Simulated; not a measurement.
# ZnAgF3Sb5C5, PBE: a self-consistent calculation at fixed positions

Program: an electronic-structure code (development build), plane waves with its own PAW datasets. The cell is a stack of two films. It was generated, and needn't be a real material.

## Input

Lengths are in Å, energies in eV and positions fractional. Keys for the starting density, mixing and convergence are left out.

```yaml
crystal:
  lattice:
    - [3.927723, 0.02237, 0.026955]
    - [-0.02237, -3.932807, -0.000584]
    - [0.167777, 0.003632, 24.109376]
  atoms:
    - { symbol: Zn, position: [0.514632, 0.109995, 0.048808] }
    - { symbol: Ag, position: [0.992439, 0.594538, 0.11639] }
    - { symbol: F, position: [0.495178, 0.176549, 0.111833] }
    - { symbol: F, position: [0.53451, 0.648622, 0.038901] }
    - { symbol: F, position: [0.951765, 0.160221, 0.037742] }
    - { symbol: Sb, position: [0.216957, 0.306332, 0.2853] }
    - { symbol: Sb, position: [0.210486, 0.28855, 0.440895] }
    - { symbol: Sb, position: [0.234867, 0.308505, 0.61718] }
    - { symbol: Sb, position: [0.212765, 0.290516, 0.767405] }
    - { symbol: Sb, position: [0.177256, 0.27554, 0.942645] }
    - { symbol: C, position: [0.688396, 0.807936, 0.206342] }
    - { symbol: C, position: [0.675924, 0.801042, 0.369899] }
    - { symbol: C, position: [0.660316, 0.748849, 0.526757] }
    - { symbol: C, position: [0.753235, 0.775498, 0.694546] }
    - { symbol: C, position: [0.673509, 0.868742, 0.867191] }
kpoints:
  mp_grid: { grid: [5, 5, 1], shift: [0.0, 0.5, 0.0] }
magnetization:
  spin_polarized: false
scf:
  occupations: { method: fermi_dirac }
  lower_state_search: "off"
hamiltonian:
  pseudopotentials: { kind: paw }
  xc: pbe
basis:
  ecutwfc: 420
```

## Result

- Free energy: -46973.7176 eV per cell, -3131.5812 eV per atom (its zero depends on the PAW datasets)
- Energy extrapolated to zero smearing: -46973.5043 eV per cell
- Valence electrons: 147
- k-points at the start of the run: 13
- Spin: not polarised

Electrons near each atom are the smooth valence density's integral over a sphere (radii in Å: Zn 1.40, Ag 1.40, F 0.96, Sb 1.40, C 1.06). The spheres may overlap, only waves up to 11 Å⁻¹ are summed, and the values aren't ionic charges.

| Atom | Electrons |
|---|---|
| Zn 1 | 13.82 |
| Ag 2 | 17.75 |
| F 3 | 6.90 |
| F 4 | 6.74 |
| F 5 | 6.77 |
| Sb 6 | 12.63 |
| Sb 7 | 12.64 |
| Sb 8 | 12.64 |
| Sb 9 | 12.64 |
| Sb 10 | 12.70 |
| C 11 | 2.92 |
| C 12 | 2.93 |
| C 13 | 2.90 |
| C 14 | 2.93 |
| C 15 | 2.91 |

Long-wave Fourier components of the smooth valence density, as its integral over the cell times exp(-iG·r), in electrons:

| h k l | d, Å | Re | Im |
|---|---|---|---|
| 0 0 1 | 24.108 | 27.4 | -13.3 |
| 0 0 2 | 12.054 | 17.4 | -22.1 |
| 0 0 3 | 8.036 | 12.7 | -27.3 |
| 0 0 4 | 6.027 | -3.83 | -15.9 |
| 0 0 5 | 4.822 | -10.6 | -11.8 |
| 0 0 6 | 4.018 | -30.7 | 29.3 |
| 0 1 0 | 3.933 | -12.7 | -41.1 |
| 1 0 0 | 3.927 | 6.80 | -33.5 |
| 1 0 1 | 3.885 | 6.83 | 10.7 |
| 0 1 -1 | 3.881 | -2.54 | -2.52 |
| 0 1 1 | 3.881 | 11.4 | 3.93 |
| 1 0 -1 | 3.868 | -8.24 | 11.6 |
| 1 0 2 | 3.749 | 4.16 | 5.32 |
| 0 1 -2 | 3.739 | -3.21 | -10.7 |

This state isn't known to be the ground state.
